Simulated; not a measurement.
# EuS, a composed functional: a self-consistent calculation at fixed positions

Program: an electronic-structure code (development build), plane waves with its own PAW datasets. The cell is a known structure type with other elements put in, at an estimated volume. It was generated, and needn't be a real material.

## Input

Lengths are in Å, energies in eV and positions fractional. Keys for the starting density, mixing and convergence are left out.

```yaml
crystal:
  lattice:
    - [0.0, 2.986843, 2.986843]
    - [2.986843, 0.0, 2.986843]
    - [2.986843, 2.986843, 0.0]
  atoms:
    - { symbol: Eu, position: [0.0, 0.0, 0.0], spin: 7.0 }
    - { symbol: S, position: [0.5, 0.5, 0.5] }
kpoints:
  mp_grid: { grid: [3, 3, 3], shift: [0, 0, 0] }
magnetization:
  spin_polarized: true
scf:
  occupations: { method: fermi_dirac }
hamiltonian:
  pseudopotentials: { kind: paw }
  xc:
    exchange: pbe
    correlation: pbe
    exx: { coeff: 0.248, omega: 0.249 }
basis:
  ecutwfc: 420
```

## Result

The hybrid ran on the mesh above. Its free energy and density were then corrected to a 5×5×5 mesh, by adding the change that a PBE run showed between the two meshes.

- Free energy: -9675.8506 eV per cell, -4837.9253 eV per atom (its zero depends on the PAW datasets)
- Valence electrons: 23
- k-points at the start of the run: 4
- Spin: collinear
- Total spin moment of the cell: about 6.9 μB

Electrons near each atom are the smooth valence density's integral over a sphere (radii in Å: Eu 1.40, S 1.32). The spheres may overlap, only waves up to 11 Å⁻¹ are summed, and the values aren't ionic charges. The spin moments are the program's own, from other spheres that don't overlap.

| Atom | Electrons | Spin moment, μB |
|---|---|---|
| Eu 1 | 14.86 | 6.89 |
| S 2 | 5.40 | -0.05 |

Long-wave Fourier components of the smooth valence density, as its integral over the cell times exp(-iG·r), in electrons:

| h k l | d, Å | Re | Im |
|---|---|---|---|
| 1 1 1 | 3.449 | 7.61 | 0.00 |
| 0 0 1 | 3.449 | 7.61 | 0.00 |
| 0 1 0 | 3.449 | 7.61 | 0.00 |
| 1 0 0 | 3.449 | 7.61 | 0.00 |
| 0 1 1 | 2.987 | 12.5 | 0.00 |
| 1 0 1 | 2.987 | 12.5 | 0.00 |
| 1 1 0 | 2.987 | 12.5 | 0.00 |
| 0 1 -1 | 2.112 | 7.61 | 0.00 |
| 1 0 -1 | 2.112 | 7.61 | 0.00 |
| 1 1 2 | 2.112 | 7.61 | 0.00 |
| 1 2 1 | 2.112 | 7.61 | 0.00 |
| 1 -1 0 | 2.112 | 7.61 | 0.00 |
| 2 1 1 | 2.112 | 7.61 | 0.00 |
| 0 1 2 | 1.801 | 4.73 | 0.00 |

This state isn't known to be the ground state.
